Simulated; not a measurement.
# Pr2As2, PBE +U: a self-consistent calculation at fixed positions

Program: an electronic-structure code (development build), plane waves with its own PAW datasets. The cell is a known structure type with other elements put in, at an estimated volume. It was generated, and needn't be a real material.

## Input

Lengths are in Å, energies in eV and positions fractional. Keys for the starting density, mixing and convergence are left out.

```yaml
crystal:
  lattice:
    - [6.06083444, 3.03041722, 3.03041722]
    - [3.03041722, 6.06083444, 3.03041722]
    - [3.03041722, 3.03041722, 6.06083444]
  atoms:
    - { symbol: Pr, position: [0.0, 0.0, 0.0], spin: 2.0 }
    - { symbol: Pr, position: [0.5, 0.5, 0.5], spin: -2.0 }
    - { symbol: As, position: [0.25, 0.25, 0.25] }
    - { symbol: As, position: [0.75, 0.75, 0.75] }
kpoints:
  mp_grid: { grid: [5, 5, 5], shift: [0.5, 0.5, 0.5] }
magnetization:
  spin_polarized: true
scf:
  occupations: { method: fermi_dirac }
hamiltonian:
  pseudopotentials: { kind: paw }
  xc: pbe
  hubbard:
    projectors: all-electron-ortho-atomic
    sites: [{ species: Pr, l: f, u_eff: 3.21 }]
basis:
  ecutwfc: 420
```

## Result

- Free energy: -23586.3407 eV per cell, -5896.5852 eV per atom (its zero depends on the PAW datasets)
- Energy extrapolated to zero smearing: -23586.3288 eV per cell
- Valence electrons: 56
- k-points at the start of the run: 63 (the crystal's symmetry wasn't imposed)
- Spin: collinear
- Total spin moment of the cell: about 0.0 μB

Electrons near each atom are the smooth valence density's integral over a sphere (radii in Å: Pr 1.40, As 1.40). The spheres may overlap, only waves up to 11 Å⁻¹ are summed, and the values aren't ionic charges. The spin moments are the program's own, from other spheres that don't overlap.

| Atom | Electrons | Spin moment, μB |
|---|---|---|
| Pr 1 | 10.35 | 2.01 |
| Pr 2 | 10.35 | -2.01 |
| As 3 | 14.19 | 0.00 |
| As 4 | 14.19 | 0.00 |

Long-wave Fourier components of the smooth valence density, as its integral over the cell times exp(-iG·r), in electrons:

| h k l | d, Å | Re | Im |
|---|---|---|---|
| 2 2 2 | 3.499 | -8.75 | 0.00 |
| 0 1 1 | 3.499 | -8.72 | 0.00 |
| 1 1 0 | 3.499 | -8.75 | 0.00 |
| 1 0 1 | 3.499 | -8.75 | 0.00 |
| 1 1 2 | 3.030 | 31.7 | 0.00 |
| 2 1 1 | 3.030 | 31.7 | 0.00 |
| 1 2 1 | 3.030 | 31.7 | 0.00 |
| 1 0 -1 | 2.143 | 21.1 | 0.00 |
| 0 1 -1 | 2.143 | 21.1 | 0.00 |
| 1 -1 0 | 2.143 | 21.1 | 0.00 |
| 2 3 3 | 2.143 | 21.2 | 0.00 |
| 3 2 3 | 2.143 | 21.1 | 0.00 |
| 3 3 2 | 2.143 | 21.1 | 0.00 |
| 1 2 3 | 1.827 | -9.15 | 0.00 |

This state isn't known to be the ground state. An open f shell has many self-consistent states, and a run often ends in a higher one.
